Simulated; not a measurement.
# Sr2MoCoO6, a composed functional: a self-consistent calculation at fixed positions

Program: an electronic-structure code (development build), plane waves with its own PAW datasets. The cell is a known structure type with other elements put in, then strained and with its atoms displaced. It was generated, and needn't be a real material.

## Input

Lengths are in Å, energies in eV and positions fractional. Keys for the starting density, mixing and convergence are left out.

```yaml
crystal:
  lattice:
    - [0.200852, 5.344778, 0.101057]
    - [5.585449, 0.200852, -0.018601]
    - [2.906348, 2.701118, -3.721791]
  atoms:
    - { symbol: Sr, position: [0.745777, 0.257957, 0.485973] }
    - { symbol: Sr, position: [0.250914, 0.773044, 0.494347] }
    - { symbol: Mo, position: [0.493091, 0.465151, 0.02662] }
    - { symbol: Co, position: [0.986696, 0.002958, 0.988785] }
    - { symbol: O, position: [0.23497, 0.253154, 0.535218] }
    - { symbol: O, position: [0.750055, 0.763178, 0.490369] }
    - { symbol: O, position: [0.235281, 0.244409, 0.987256] }
    - { symbol: O, position: [0.242415, 0.756917, 0.985338] }
    - { symbol: O, position: [0.749457, 0.714692, 0.009842] }
    - { symbol: O, position: [0.734328, 0.228733, 0.010302] }
kpoints:
  mp_grid: { grid: [2, 2, 3], shift: [0, 0, 0] }
magnetization:
  spin_polarized: false
scf:
  occupations: { method: fermi_dirac }
hamiltonian:
  pseudopotentials: { kind: paw }
  xc:
    exchange: hjs_pbesol
    correlation: pbesol
    exx: { coeff: 0.256, omega: 0.235 }
basis:
  ecutwfc: 420
```

## Result

The hybrid ran on the mesh above. Its free energy and density were then corrected to a 4×4×5 mesh, by adding the change that a PBEsol run showed between the two meshes.

- Free energy: -20418.0163 eV per cell, -2041.8016 eV per atom (its zero depends on the PAW datasets)
- Valence electrons: 87
- k-points at the start of the run: 8
- Spin: not polarised

Electrons near each atom are the smooth valence density's integral over a sphere (radii in Å: Sr 1.40, Mo 1.40, Co 1.39, O 0.95). The spheres may overlap, only waves up to 11 Å⁻¹ are summed, and the values aren't ionic charges.

| Atom | Electrons |
|---|---|
| Sr 1 | 8.10 |
| Sr 2 | 8.10 |
| Mo 3 | 13.59 |
| Co 4 | 18.45 |
| O 5 | 5.86 |
| O 6 | 5.75 |
| O 7 | 5.72 |
| O 8 | 5.75 |
| O 9 | 5.76 |
| O 10 | 5.90 |

Long-wave Fourier components of the smooth valence density, as the integral over the cell of the density times exp(-iG·r), in electrons:

| h k l | d, Å | Re | Im |
|---|---|---|---|
| 0 1 1 | 4.498 | 4.29 | 0.10 |
| 0 1 0 | 4.459 | 5.44 | -2.48 |
| 1 0 0 | 4.430 | 4.74 | 0.74 |
| 1 0 1 | 4.273 | 7.62 | 3.37 |
| 1 1 1 | 4.003 | 21.3 | 1.66 |
| 0 0 1 | 3.761 | 21.0 | -0.26 |
| 1 -1 0 | 3.718 | 20.9 | -1.57 |
| 0 2 1 | 2.787 | 18.6 | -3.56 |
| 1 1 0 | 2.772 | 18.3 | 1.37 |
| 1 1 2 | 2.711 | 18.1 | 3.17 |
| 1 -1 -1 | 2.688 | 18.3 | -1.68 |
| 2 0 1 | 2.666 | 17.7 | 0.78 |
| 1 -1 1 | 2.602 | 16.6 | 0.04 |
| 1 2 1 | 2.421 | 5.75 | -0.04 |

This state isn't known to be the ground state. Spin polarisation was switched off, and a magnetic state may lie much lower.
